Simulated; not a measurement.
# Bi4S4I4, r2SCAN with spin-orbit coupling: a self-consistent calculation at fixed positions

Program: an electronic-structure code (development build), plane waves with its own PAW datasets. The cell is a known structure type with other elements put in, at an estimated volume. It was generated, and needn't be a real material.

## Input

Lengths are in Å, energies in eV and positions fractional. Keys for the starting density, mixing and convergence are left out.

```yaml
crystal:
  lattice:
    - [8.351591, 0.0, 0.0]
    - [0.0, 10.101052, 0.0]
    - [0.0, 0.0, 4.175796]
  atoms:
    - { symbol: Bi, position: [0.138, 0.135, 0.25] }
    - { symbol: Bi, position: [0.862, 0.865, 0.75] }
    - { symbol: Bi, position: [0.638, 0.365, 0.25] }
    - { symbol: Bi, position: [0.362, 0.635, 0.75] }
    - { symbol: S, position: [0.8, 0.04, 0.25] }
    - { symbol: S, position: [0.2, 0.96, 0.75] }
    - { symbol: S, position: [0.3, 0.46, 0.25] }
    - { symbol: S, position: [0.7, 0.54, 0.75] }
    - { symbol: I, position: [0.48, 0.82, 0.25] }
    - { symbol: I, position: [0.52, 0.18, 0.75] }
    - { symbol: I, position: [0.98, 0.68, 0.25] }
    - { symbol: I, position: [0.02, 0.32, 0.75] }
kpoints:
  mp_grid: { grid: [2, 2, 4], shift: [0.0, 0.0, 0.5] }
magnetization:
  noncollinear: true
  spin_orbit: true
scf:
  occupations: { method: fermi_dirac }
hamiltonian:
  pseudopotentials: { kind: paw_fr }
  xc: r2scan
basis:
  ecutwfc: 500
```

## Result

- Free energy: -83197.4638 eV per cell, -6933.1220 eV per atom (its zero depends on the PAW datasets)
- Energy extrapolated to zero smearing: -83197.4604 eV per cell
- Valence electrons: 152
- k-points at the start of the run: 8
- Spin: spinor wavefunctions, with every site's spin moment under 0.01 μB

Electrons near each atom are the smooth valence density's integral over a sphere (radii in Å: Bi 1.40, S 1.32, I 1.40). The spheres may overlap, only waves up to 11 Å⁻¹ are summed, and the values aren't ionic charges.

| Atom | Electrons |
|---|---|
| Bi 1 | 12.66 |
| Bi 2 | 12.66 |
| Bi 3 | 12.66 |
| Bi 4 | 12.66 |
| S 5 | 5.18 |
| S 6 | 5.18 |
| S 7 | 5.18 |
| S 8 | 5.18 |
| I 9 | 15.13 |
| I 10 | 15.13 |
| I 11 | 15.13 |
| I 12 | 15.13 |

Long-wave Fourier components of the smooth valence density, as its integral over the cell times exp(-iG·r), in electrons:

| h k l | d, Å | Re | Im |
|---|---|---|---|
| 1 1 0 | 6.436 | 2.47 | 0.00 |
| 1 -1 0 | 6.436 | 2.47 | 0.00 |
| 0 2 0 | 5.051 | -25.2 | 0.00 |
| 1 2 0 | 4.322 | -19.3 | 0.00 |
| 1 -2 0 | 4.322 | 19.3 | 0.00 |
| 2 0 0 | 4.176 | 29.7 | 0.00 |
| 0 1 1 | 3.859 | 11.1 | 0.00 |
| 0 1 -1 | 3.859 | -11.1 | 0.00 |
| 2 1 0 | 3.859 | -37.7 | 0.00 |
| 2 -1 0 | 3.859 | 37.7 | 0.00 |
| 1 1 1 | 3.503 | -8.52 | 0.00 |
| 1 1 -1 | 3.503 | 8.52 | 0.00 |
| 1 -1 1 | 3.503 | -8.52 | 0.00 |
| 1 -1 -1 | 3.503 | 8.52 | 0.00 |

This state isn't known to be the ground state.
